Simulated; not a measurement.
# N3Cl3O4K2, r2SCAN: a self-consistent calculation at fixed positions

Program: an electronic-structure code (development build), plane waves with its own PAW datasets. The cell is a stack of two films. It was generated, and needn't be a real material.

## Input

Lengths are in Å, energies in eV and positions fractional. Keys for the starting density, mixing and convergence are left out.

```yaml
crystal:
  lattice:
    - [4.218587, 0.049514, -0.03065]
    - [-0.066927, -5.526771, 0.046523]
    - [-0.094529, -0.106149, 12.871526]
  atoms:
    - { symbol: "N", position: [0.954127, 0.735691, 0.095651] }
    - { symbol: "N", position: [0.96479, 0.252034, 0.303308] }
    - { symbol: "N", position: [0.961376, 0.750459, 0.495965] }
    - { symbol: Cl, position: [0.456351, 0.255479, 0.10547] }
    - { symbol: Cl, position: [0.444685, 0.768647, 0.292329] }
    - { symbol: Cl, position: [0.420734, 0.246184, 0.499875] }
    - { symbol: O, position: [0.3873, 0.378949, 0.68073] }
    - { symbol: O, position: [0.799532, 0.880325, 0.864072] }
    - { symbol: O, position: [0.163408, 0.354741, 0.748128] }
    - { symbol: O, position: [0.576549, 0.863129, 0.926177] }
    - { symbol: K, position: [0.243746, 0.848613, 0.711866] }
    - { symbol: K, position: [0.686292, 0.366962, 0.908277] }
kpoints:
  mp_grid: { grid: [4, 3, 2], shift: [0.5, 0.5, 0.5] }
magnetization:
  spin_polarized: false
scf:
  occupations: { method: fermi_dirac, width: 0.0838 }
  lower_state_search: "off"
hamiltonian:
  pseudopotentials: { kind: paw }
  xc: r2scan
basis:
  ecutwfc: 500
```

## Result

- Free energy: -9733.4497 eV per cell, -811.1208 eV per atom (its zero depends on the PAW datasets)
- Energy extrapolated to zero smearing: -9733.0695 eV per cell
- Valence electrons: 78
- k-points at the start of the run: 12
- Spin: not polarised

Electrons near each atom are the smooth valence density's integral over a sphere (radii in Å: N 1.02, Cl 1.28, O 0.95, K 1.40). The spheres may overlap, only waves up to 11 Å⁻¹ are summed, and the values aren't ionic charges.

| Atom | Electrons |
|---|---|
| N 1 | 3.96 |
| N 2 | 3.90 |
| N 3 | 4.00 |
| Cl 4 | 5.98 |
| Cl 5 | 5.82 |
| Cl 6 | 5.89 |
| O 7 | 5.75 |
| O 8 | 5.94 |
| O 9 | 5.81 |
| O 10 | 5.87 |
| K 11 | 7.81 |
| K 12 | 7.85 |

Long-wave Fourier components of the smooth valence density, as its integral over the cell times exp(-iG·r), in electrons:

| h k l | d, Å | Re | Im |
|---|---|---|---|
| 0 0 1 | 12.869 | 6.05 | 13.0 |
| 0 0 2 | 6.435 | -5.22 | 4.96 |
| 0 1 0 | 5.525 | -0.24 | -1.14 |
| 0 1 1 | 5.107 | 2.49 | 1.08 |
| 0 1 -1 | 5.047 | 1.00 | 3.37 |
| 0 0 3 | 4.290 | -0.13 | -0.42 |
| 0 1 2 | 4.226 | -2.55 | 3.98 |
| 1 0 0 | 4.217 | -8.61 | -3.39 |
| 0 1 -2 | 4.158 | 5.39 | -4.62 |
| 1 0 -1 | 4.025 | -8.31 | 15.4 |
| 1 0 1 | 3.991 | 0.87 | 12.9 |
| 1 0 -2 | 3.551 | 12.6 | 13.6 |
| 1 0 2 | 3.504 | -19.3 | 13.2 |
| 0 1 3 | 3.416 | -5.89 | 3.04 |

This state isn't known to be the ground state.
